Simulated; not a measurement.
# Lu2Si2Au2, a composed functional: a self-consistent calculation at fixed positions

Program: an electronic-structure code (development build), plane waves with its own PAW datasets. The cell is strained, with displaced atoms. It was generated, and needn't be a real material.

## Input

Lengths are in Å, energies in eV and positions fractional. Keys for the starting density, mixing and convergence are left out.

```yaml
crystal:
  lattice:
    - [2.080843, 3.595562, -0.025618]
    - [-2.087965, 3.599674, -0.038338]
    - [0.021317, -0.061882, 7.023936]
  atoms:
    - { symbol: Lu, position: [0.972244, 0.998104, 0.002314] }
    - { symbol: Lu, position: [0.951781, 0.039718, 0.411602] }
    - { symbol: Si, position: [0.365058, 0.318134, 0.294979] }
    - { symbol: Si, position: [0.331014, 0.447658, 0.707374] }
    - { symbol: Au, position: [0.630615, 0.738143, 0.259621] }
    - { symbol: Au, position: [0.610414, 0.657107, 0.817632] }
kpoints:
  mp_grid: { grid: [5, 5, 3], shift: [0.5, 0.5, 0.5] }
magnetization:
  spin_polarized: false
scf:
  occupations: { method: fermi_dirac }
  lower_state_search: "off"
hamiltonian:
  pseudopotentials: { kind: paw }
  xc: { exchange: { slater: 0.29, rpbe: 0.71 }, correlation: pbe }
basis:
  ecutwfc: 420
```

## Result

- Free energy: -56644.3349 eV per cell, -9440.7225 eV per atom (its zero depends on the PAW datasets)
- Energy extrapolated to zero smearing: -56644.2975 eV per cell
- Valence electrons: 96
- k-points at the start of the run: 38
- Spin: not polarised

Electrons near each atom are the smooth valence density's integral over a sphere (radii in Å: Lu 1.40, Si 1.40, Au 1.40). The spheres may overlap, only waves up to 11 Å⁻¹ are summed, and the values aren't ionic charges.

| Atom | Electrons |
|---|---|
| Lu 1 | 23.15 |
| Lu 2 | 23.59 |
| Si 3 | 4.45 |
| Si 4 | 4.50 |
| Au 5 | 18.58 |
| Au 6 | 18.46 |

Long-wave Fourier components of the smooth valence density, as the integral over the cell of the density times exp(-iG·r), in electrons:

| h k l | d, Å | Re | Im |
|---|---|---|---|
| 0 0 1 | 7.023 | 7.76 | -13.9 |
| 0 1 0 | 3.610 | 26.7 | 18.1 |
| 1 0 0 | 3.604 | 15.3 | 24.7 |
| 1 1 0 | 3.597 | 26.6 | -15.5 |
| 0 0 2 | 3.511 | 2.49 | 27.9 |
| 0 1 -1 | 3.229 | 1.05 | 23.5 |
| 1 1 -1 | 3.225 | -0.21 | -0.99 |
| 1 0 -1 | 3.211 | -4.77 | 11.1 |
| 1 0 1 | 3.202 | 5.00 | -7.49 |
| 0 1 1 | 3.192 | 0.61 | -7.51 |
| 1 1 1 | 3.179 | 5.13 | -4.46 |
| 1 1 -2 | 2.535 | 21.7 | 4.21 |
| 0 1 -2 | 2.535 | 30.5 | -24.8 |
| 1 0 -2 | 2.520 | 43.1 | -11.8 |

This state isn't known to be the ground state.
